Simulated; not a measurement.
# Zn2Br4O8Si, r2SCAN: a self-consistent calculation at fixed positions

Program: an electronic-structure code (development build), plane waves with its own PAW datasets. The cell is a crystal's, with a point defect. It was generated, and needn't be a real material.

## Input

Lengths are in Å, energies in eV and positions fractional. Keys for the starting density, mixing and convergence are left out.

```yaml
crystal:
  lattice:
    - [-0.180432, 4.580654, 4.899296]
    - [4.850988, -0.176045, 4.894908]
    - [4.777451, 4.502729, -0.102507]
  atoms:
    - { symbol: Zn, position: [0.992474, 0.008021, 0.010764] }
    - { symbol: Zn, position: [0.243831, 0.264652, 0.237266] }
    - { symbol: Br, position: [0.609995, 0.637863, 0.611616] }
    - { symbol: Br, position: [0.12095, 0.639944, 0.609736] }
    - { symbol: Br, position: [0.634979, 0.631914, 0.118774] }
    - { symbol: Br, position: [0.633135, 0.108214, 0.623461] }
    - { symbol: O, position: [0.383504, 0.384755, 0.368515] }
    - { symbol: O, position: [0.374614, 0.860829, 0.882473] }
    - { symbol: O, position: [0.389, 0.39287, 0.847137] }
    - { symbol: O, position: [0.905098, 0.422477, 0.844246] }
    - { symbol: O, position: [0.841756, 0.372065, 0.424717] }
    - { symbol: O, position: [0.859755, 0.877157, 0.875845] }
    - { symbol: O, position: [0.396129, 0.859615, 0.362056] }
    - { symbol: O, position: [0.893376, 0.853143, 0.394592] }
    - { symbol: Si, position: [0.637049, 0.989092, 0.224798] }
kpoints:
  mp_grid: { grid: [3, 3, 3], shift: [0.5, 0.5, 0.0] }
magnetization:
  spin_polarized: false
scf:
  occupations: { method: methfessel_paxton, width: 0.1341 }
  lower_state_search: "off"
hamiltonian:
  pseudopotentials: { kind: paw }
  xc: r2scan
basis:
  ecutwfc: 500
```

## Result

- Free energy: -22978.7770 eV per cell, -1531.9185 eV per atom (its zero depends on the PAW datasets)
- Energy extrapolated to zero smearing: -22978.7759 eV per cell
- Valence electrons: 104
- k-points at the start of the run: 14
- Spin: not polarised

Electrons near each atom are the smooth valence density's integral over a sphere (radii in Å: Zn 1.40, Br 1.40, O 0.95, Si 1.40). The spheres may overlap, only waves up to 11 Å⁻¹ are summed, and the values aren't ionic charges.

| Atom | Electrons |
|---|---|
| Zn 1 | 11.23 |
| Zn 2 | 11.09 |
| Br 3 | 5.94 |
| Br 4 | 5.89 |
| Br 5 | 5.83 |
| Br 6 | 5.79 |
| O 7 | 5.40 |
| O 8 | 5.40 |
| O 9 | 5.41 |
| O 10 | 5.38 |
| O 11 | 5.38 |
| O 12 | 5.45 |
| O 13 | 5.58 |
| O 14 | 5.58 |
| Si 15 | 3.59 |

Long-wave Fourier components of the smooth valence density, as its integral over the cell times exp(-iG·r), in electrons:

| h k l | d, Å | Re | Im |
|---|---|---|---|
| 0 1 0 | 5.667 | 3.06 | 0.76 |
| 1 0 0 | 5.666 | 0.65 | 0.45 |
| 0 0 1 | 5.540 | 1.60 | -4.35 |
| 1 1 1 | 5.388 | 2.35 | 3.18 |
| 1 1 0 | 4.947 | -1.79 | 2.90 |
| 0 1 1 | 4.898 | 2.27 | -3.36 |
| 1 0 1 | 4.624 | -0.11 | 0.42 |
| 1 0 -1 | 3.520 | 16.9 | -3.80 |
| 1 -1 0 | 3.456 | 17.1 | 3.27 |
| 1 2 1 | 3.442 | 19.3 | 0.42 |
| 0 1 -1 | 3.415 | 18.2 | 2.65 |
| 2 1 1 | 3.342 | 15.8 | -5.91 |
| 1 1 2 | 3.276 | 18.0 | -2.25 |
| 1 -1 -1 | 2.999 | 12.1 | 14.4 |

This state isn't known to be the ground state.
